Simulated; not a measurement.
# B4S2C4, PBEsol: a self-consistent calculation at fixed positions

Program: an electronic-structure code (development build), plane waves with its own PAW datasets. The cell is a known structure type with other elements put in, at an estimated volume. It was generated, and needn't be a real material.

## Input

Lengths are in Å, energies in eV and positions fractional. Keys for the starting density, mixing and convergence are left out.

```yaml
crystal:
  lattice:
    - [5.192982, 0.0, 0.0]
    - [0.0, 5.192982, 0.0]
    - [0.0, 0.0, 3.414501]
  atoms:
    - { symbol: B, position: [0.3624, 0.8624, 0.5] }
    - { symbol: B, position: [0.1376, 0.3624, 0.5] }
    - { symbol: B, position: [0.6376, 0.1376, 0.5] }
    - { symbol: B, position: [0.8624, 0.6376, 0.5] }
    - { symbol: S, position: [0.0, 0.0, 0.0] }
    - { symbol: S, position: [0.5, 0.5, 0.0] }
    - { symbol: C, position: [0.1619, 0.6619, 0.5] }
    - { symbol: C, position: [0.3381, 0.1619, 0.5] }
    - { symbol: C, position: [0.8381, 0.3381, 0.5] }
    - { symbol: C, position: [0.6619, 0.8381, 0.5] }
kpoints:
  mp_grid: { grid: [4, 4, 5], shift: [0.0, 0.0, 0.0] }
magnetization:
  spin_polarized: false
scf:
  occupations: { method: fermi_dirac, width: 0.0186 }
  lower_state_search: "off"
hamiltonian:
  pseudopotentials: { kind: paw }
  xc: pbesol
basis:
  ecutwfc: 420
```

## Result

- Free energy: -3356.7604 eV per cell, -335.6760 eV per atom (its zero depends on the PAW datasets)
- Energy extrapolated to zero smearing: -3356.7576 eV per cell
- Valence electrons: 40
- k-points at the start of the run: 18
- Spin: not polarised

Electrons near each atom are the smooth valence density's integral over a sphere (radii in Å: B 1.15, S 1.32, C 1.06). The spheres may overlap, only waves up to 11 Å⁻¹ are summed, and the values aren't ionic charges.

| Atom | Electrons |
|---|---|
| B 1 | 3.94 |
| B 2 | 3.94 |
| B 3 | 3.94 |
| B 4 | 3.94 |
| S 5 | 4.99 |
| S 6 | 4.99 |
| C 7 | 4.30 |
| C 8 | 4.30 |
| C 9 | 4.30 |
| C 10 | 4.30 |

Long-wave Fourier components of the smooth valence density, as its integral over the cell times exp(-iG·r), in electrons:

| h k l | d, Å | Re | Im |
|---|---|---|---|
| 1 1 0 | 3.672 | 0.66 | 0.00 |
| 1 -1 0 | 3.672 | 0.66 | 0.00 |
| 0 0 1 | 3.414 | -11.2 | 0.00 |
| 0 2 0 | 2.596 | -0.56 | 0.00 |
| 2 0 0 | 2.596 | -0.56 | 0.00 |
| 1 1 1 | 2.501 | 7.18 | 0.00 |
| 1 1 -1 | 2.501 | 7.18 | 0.00 |
| 1 -1 1 | 2.501 | 7.18 | 0.00 |
| 1 -1 -1 | 2.501 | 7.18 | 0.00 |
| 1 2 0 | 2.322 | -2.70 | 0.00 |
| 1 -2 0 | 2.322 | 2.70 | 0.00 |
| 2 1 0 | 2.322 | 2.70 | 0.00 |
| 2 -1 0 | 2.322 | -2.70 | 0.00 |
| 0 2 1 | 2.067 | 4.72 | 0.00 |

This state isn't known to be the ground state.
